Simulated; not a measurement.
# LuH2, PBE: a self-consistent calculation at fixed positions

Program: an electronic-structure code (development build), plane waves with its own PAW datasets. The cell is strained, with displaced atoms. It was generated, and needn't be a real material.

## Input

Lengths are in Å, energies in eV and positions fractional. Keys for the starting density, mixing and convergence are left out.

```yaml
crystal:
  lattice:
    - [-0.048506, 2.435434, 2.588778]
    - [2.448747, 0.00018, 2.540093]
    - [2.38992, 2.327921, 0.059008]
  atoms:
    - { symbol: Lu, position: [0.991194, 0.998815, 0.032306] }
    - { symbol: H, position: [0.25017, 0.252796, 0.239152] }
    - { symbol: H, position: [0.761176, 0.742037, 0.740114] }
kpoints:
  mp_grid: { grid: [6, 6, 7], shift: [0.0, 0.0, 0.5] }
magnetization:
  spin_polarized: false
scf:
  occupations: { method: fermi_dirac }
  lower_state_search: "off"
hamiltonian:
  pseudopotentials: { kind: paw }
  xc: pbe
basis:
  ecutwfc: 420
```

## Result

- Free energy: -14765.9551 eV per cell, -4921.9850 eV per atom (its zero depends on the PAW datasets)
- Energy extrapolated to zero smearing: -14765.9449 eV per cell
- Valence electrons: 27
- k-points at the start of the run: 128
- Spin: not polarised

Electrons near each atom are the smooth valence density's integral over a sphere (radii in Å: Lu 1.40, H 0.66). The spheres may overlap, only waves up to 11 Å⁻¹ are summed, and the values aren't ionic charges.

| Atom | Electrons |
|---|---|
| Lu 1 | 23.07 |
| H 2 | 0.73 |
| H 3 | 0.74 |

Long-wave Fourier components of the smooth valence density, as its integral over the cell times exp(-iG·r), in electrons:

| h k l | d, Å | Re | Im |
|---|---|---|---|
| 1 0 0 | 2.910 | 16.9 | 0.93 |
| 0 1 0 | 2.835 | 16.5 | 0.12 |
| 1 1 1 | 2.830 | 16.4 | -2.32 |
| 0 0 1 | 2.742 | 15.9 | -3.26 |
| 1 1 0 | 2.533 | 14.1 | 0.99 |
| 0 1 1 | 2.442 | 13.5 | -3.03 |
| 1 0 1 | 2.378 | 13.3 | -2.20 |
| 2 1 1 | 1.773 | 11.7 | -0.92 |
| 1 2 1 | 1.763 | 11.6 | -1.39 |
| 1 0 -1 | 1.753 | 11.2 | 2.67 |
| 1 -1 0 | 1.743 | 11.5 | 0.47 |
| 0 1 -1 | 1.697 | 10.9 | 2.12 |
| 1 1 2 | 1.667 | 10.2 | -3.31 |
| 2 1 0 | 1.537 | 8.82 | 1.04 |

This state isn't known to be the ground state.
